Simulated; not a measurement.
# Ta2Lu4S8, r2SCAN: a self-consistent calculation at fixed positions

Program: an electronic-structure code (development build), plane waves with its own PAW datasets. The cell is a known structure type with other elements put in, at an estimated volume. It was generated, and needn't be a real material.

## Input

Lengths are in Å, energies in eV and positions fractional. Keys for the starting density, mixing and convergence are left out.

```yaml
crystal:
  lattice:
    - [0.0, 5.491614, 5.491614]
    - [5.491614, 0.0, 5.491614]
    - [5.491614, 5.491614, 0.0]
  atoms:
    - { symbol: Ta, position: [0.0, 0.0, 0.0] }
    - { symbol: Ta, position: [0.25, 0.25, 0.25] }
    - { symbol: Lu, position: [0.625, 0.625, 0.625] }
    - { symbol: Lu, position: [0.125, 0.625, 0.625] }
    - { symbol: Lu, position: [0.625, 0.625, 0.125] }
    - { symbol: Lu, position: [0.625, 0.125, 0.625] }
    - { symbol: S, position: [0.373, 0.373, 0.373] }
    - { symbol: S, position: [0.369, 0.877, 0.877] }
    - { symbol: S, position: [0.373, 0.373, 0.881] }
    - { symbol: S, position: [0.877, 0.369, 0.877] }
    - { symbol: S, position: [0.881, 0.373, 0.373] }
    - { symbol: S, position: [0.877, 0.877, 0.877] }
    - { symbol: S, position: [0.373, 0.881, 0.373] }
    - { symbol: S, position: [0.877, 0.877, 0.369] }
kpoints:
  mp_grid: { grid: [3, 3, 3], shift: [0.0, 0.0, 0.0] }
magnetization:
  spin_polarized: false
scf:
  occupations: { method: fermi_dirac, width: 0.0158 }
  lower_state_search: "off"
hamiltonian:
  pseudopotentials: { kind: paw }
  xc: r2scan
basis:
  ecutwfc: 500
```

## Result

- Free energy: -86130.2864 eV per cell, -6152.1633 eV per atom (its zero depends on the PAW datasets)
- Energy extrapolated to zero smearing: -86130.2706 eV per cell
- Valence electrons: 174
- k-points at the start of the run: 4
- Spin: not polarised

Electrons near each atom are the smooth valence density's integral over a sphere (radii in Å: Ta 1.40, Lu 1.40, S 1.32). The spheres may overlap, only waves up to 11 Å⁻¹ are summed, and the values aren't ionic charges.

| Atom | Electrons |
|---|---|
| Ta 1 | 11.39 |
| Ta 2 | 11.39 |
| Lu 3 | 22.81 |
| Lu 4 | 22.81 |
| Lu 5 | 22.81 |
| Lu 6 | 22.81 |
| S 7 | 5.52 |
| S 8 | 5.52 |
| S 9 | 5.52 |
| S 10 | 5.52 |
| S 11 | 5.52 |
| S 12 | 5.52 |
| S 13 | 5.52 |
| S 14 | 5.52 |

Long-wave Fourier components of the smooth valence density, as its integral over the cell times exp(-iG·r), in electrons:

| h k l | d, Å | Re | Im |
|---|---|---|---|
| 0 0 1 | 6.341 | -20.4 | 20.4 |
| 0 1 0 | 6.341 | -20.4 | 20.4 |
| 1 0 0 | 6.341 | -20.4 | 20.4 |
| 1 1 1 | 6.341 | -20.4 | -20.4 |
| 1 2 1 | 3.883 | 16.7 | 0.00 |
| 2 1 1 | 3.883 | 16.7 | 0.00 |
| 0 1 -1 | 3.883 | 16.7 | 0.00 |
| 1 0 -1 | 3.883 | 16.7 | 0.00 |
| 1 1 2 | 3.883 | 16.7 | 0.00 |
| 1 -1 0 | 3.883 | 16.7 | 0.00 |
| 0 1 2 | 3.312 | 33.0 | 33.0 |
| 0 2 1 | 3.312 | 33.0 | 33.0 |
| 1 0 2 | 3.312 | 33.0 | 33.0 |
| 1 1 -1 | 3.312 | 33.0 | -33.0 |

This state isn't known to be the ground state.
